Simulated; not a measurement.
# Sr4Si4N8, PBEsol: a self-consistent calculation at fixed positions

Program: an electronic-structure code (development build), plane waves with its own PAW datasets. The cell matches entry 4311196 of the Crystallography Open Database, at 1.035 times its volume per atom.

## Input

Lengths are in Å, energies in eV and positions fractional. Keys for the starting density, mixing and convergence are left out.

```yaml
crystal:
  lattice:
    - [6.043926, 0.0, 0.0]
    - [0.0, 7.36661, 0.0]
    - [-2.216811, 0.0, 5.099293]
  atoms:
    - { symbol: Sr, position: [0.33926, 0.57235, 0.17561] }
    - { symbol: Sr, position: [0.66074, 0.07235, 0.32439] }
    - { symbol: Sr, position: [0.66074, 0.42765, 0.82439] }
    - { symbol: Sr, position: [0.33926, 0.92765, 0.67561] }
    - { symbol: Si, position: [0.1078, 0.1419, 0.0671] }
    - { symbol: Si, position: [0.8922, 0.6419, 0.4329] }
    - { symbol: Si, position: [0.8922, 0.8581, 0.9329] }
    - { symbol: Si, position: [0.1078, 0.3581, 0.5671] }
    - { symbol: "N", position: [0.2096, 0.5905, 0.5847] }
    - { symbol: "N", position: [0.7904, 0.0905, 0.9153] }
    - { symbol: "N", position: [0.7904, 0.4095, 0.4153] }
    - { symbol: "N", position: [0.2096, 0.9095, 0.0847] }
    - { symbol: "N", position: [0.2192, 0.2252, 0.3845] }
    - { symbol: "N", position: [0.7808, 0.7252, 0.1155] }
    - { symbol: "N", position: [0.7808, 0.7748, 0.6155] }
    - { symbol: "N", position: [0.2192, 0.2748, 0.8845] }
kpoints:
  mp_grid: { grid: [3, 3, 4], shift: [0.5, 0.0, 0.0] }
magnetization:
  spin_polarized: false
scf:
  occupations: { method: fermi_dirac }
  lower_state_search: "off"
hamiltonian:
  pseudopotentials: { kind: paw }
  xc: pbesol
basis:
  ecutwfc: 420
```

## Result

- Free energy: -19503.2968 eV per cell, -1218.9560 eV per atom (its zero depends on the PAW datasets)
- Energy extrapolated to zero smearing: -19503.2968 eV per cell
- Valence electrons: 96
- k-points at the start of the run: 14
- Spin: not polarised

Electrons near each atom are the smooth valence density's integral over a sphere (radii in Å: Sr 1.40, Si 1.40, N 1.02). The spheres may overlap, only waves up to 11 Å⁻¹ are summed, and the values aren't ionic charges.

| Atom | Electrons |
|---|---|
| Sr 1 | 8.08 |
| Sr 2 | 8.08 |
| Sr 3 | 8.08 |
| Sr 4 | 8.08 |
| Si 5 | 5.57 |
| Si 6 | 5.57 |
| Si 7 | 5.57 |
| Si 8 | 5.57 |
| N 9 | 5.04 |
| N 10 | 5.04 |
| N 11 | 5.04 |
| N 12 | 5.04 |
| N 13 | 5.10 |
| N 14 | 5.10 |
| N 15 | 5.10 |
| N 16 | 5.10 |

Long-wave Fourier components of the smooth valence density, as its integral over the cell times exp(-iG·r), in electrons:

| h k l | d, Å | Re | Im |
|---|---|---|---|
| 1 0 0 | 5.543 | 0.18 | 0.00 |
| 1 1 0 | 4.429 | -1.95 | 0.00 |
| 1 -1 0 | 4.429 | 1.95 | 0.00 |
| 0 1 1 | 4.193 | 4.66 | 0.00 |
| 0 1 -1 | 4.193 | 4.66 | 0.00 |
| 1 1 -1 | 4.042 | 4.44 | 0.00 |
| 1 -1 -1 | 4.042 | 4.44 | 0.00 |
| 0 2 0 | 3.683 | 4.05 | 0.00 |
| 1 2 0 | 3.068 | -8.00 | 0.00 |
| 1 -2 0 | 3.068 | -8.00 | 0.00 |
| 0 2 1 | 2.986 | -10.8 | 0.00 |
| 0 2 -1 | 2.986 | 10.8 | 0.00 |
| 1 2 -1 | 2.930 | -0.26 | 0.00 |
| 1 -2 -1 | 2.930 | 0.26 | 0.00 |

This state isn't known to be the ground state.
